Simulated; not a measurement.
# CeAs, PBE: a self-consistent calculation at fixed positions

Program: an electronic-structure code (development build), plane waves with its own PAW datasets. The cell is a known structure type with other elements put in, at an estimated volume. It was generated, and needn't be a real material.

## Input

Lengths are in Å, energies in eV and positions fractional. Keys for the starting density, mixing and convergence are left out.

```yaml
crystal:
  lattice:
    - [0.0, 2.951091, 2.951091]
    - [2.951091, 0.0, 2.951091]
    - [2.951091, 2.951091, 0.0]
  atoms:
    - { symbol: Ce, position: [0.0, 0.0, 0.0] }
    - { symbol: As, position: [0.5, 0.5, 0.5] }
kpoints:
  mp_grid: { grid: [5, 5, 5], shift: [0.0, 0.0, 0.0] }
magnetization:
  spin_polarized: false
scf:
  occupations: { method: gaussian, width: 0.0222 }
  lower_state_search: "off"
hamiltonian:
  pseudopotentials: { kind: paw }
  xc: pbe
basis:
  ecutwfc: 420
```

## Result

- Free energy: -11434.5369 eV per cell, -5717.2684 eV per atom (its zero depends on the PAW datasets)
- Energy extrapolated to zero smearing: -11434.5351 eV per cell
- Valence electrons: 27
- k-points at the start of the run: 10
- Spin: not polarised

Electrons near each atom are the smooth valence density's integral over a sphere (radii in Å: Ce 1.40, As 1.40). The spheres may overlap, only waves up to 11 Å⁻¹ are summed, and the values aren't ionic charges.

| Atom | Electrons |
|---|---|
| Ce 1 | 9.35 |
| As 2 | 14.23 |

Long-wave Fourier components of the smooth valence density, as its integral over the cell times exp(-iG·r), in electrons:

| h k l | d, Å | Re | Im |
|---|---|---|---|
| 0 1 0 | 3.408 | -5.42 | 0.00 |
| 1 0 0 | 3.408 | -5.42 | 0.00 |
| 0 0 1 | 3.408 | -5.42 | 0.00 |
| 1 1 1 | 3.408 | -5.42 | 0.00 |
| 0 1 1 | 2.951 | 14.4 | 0.00 |
| 1 0 1 | 2.951 | 14.4 | 0.00 |
| 1 1 0 | 2.951 | 14.4 | 0.00 |
| 1 -1 0 | 2.087 | 9.24 | 0.00 |
| 0 1 -1 | 2.087 | 9.24 | 0.00 |
| 1 0 -1 | 2.087 | 9.24 | 0.00 |
| 1 2 1 | 2.087 | 9.24 | 0.00 |
| 2 1 1 | 2.087 | 9.24 | 0.00 |
| 1 1 2 | 2.087 | 9.24 | 0.00 |
| 0 2 1 | 1.780 | -5.48 | 0.00 |

This state isn't known to be the ground state.
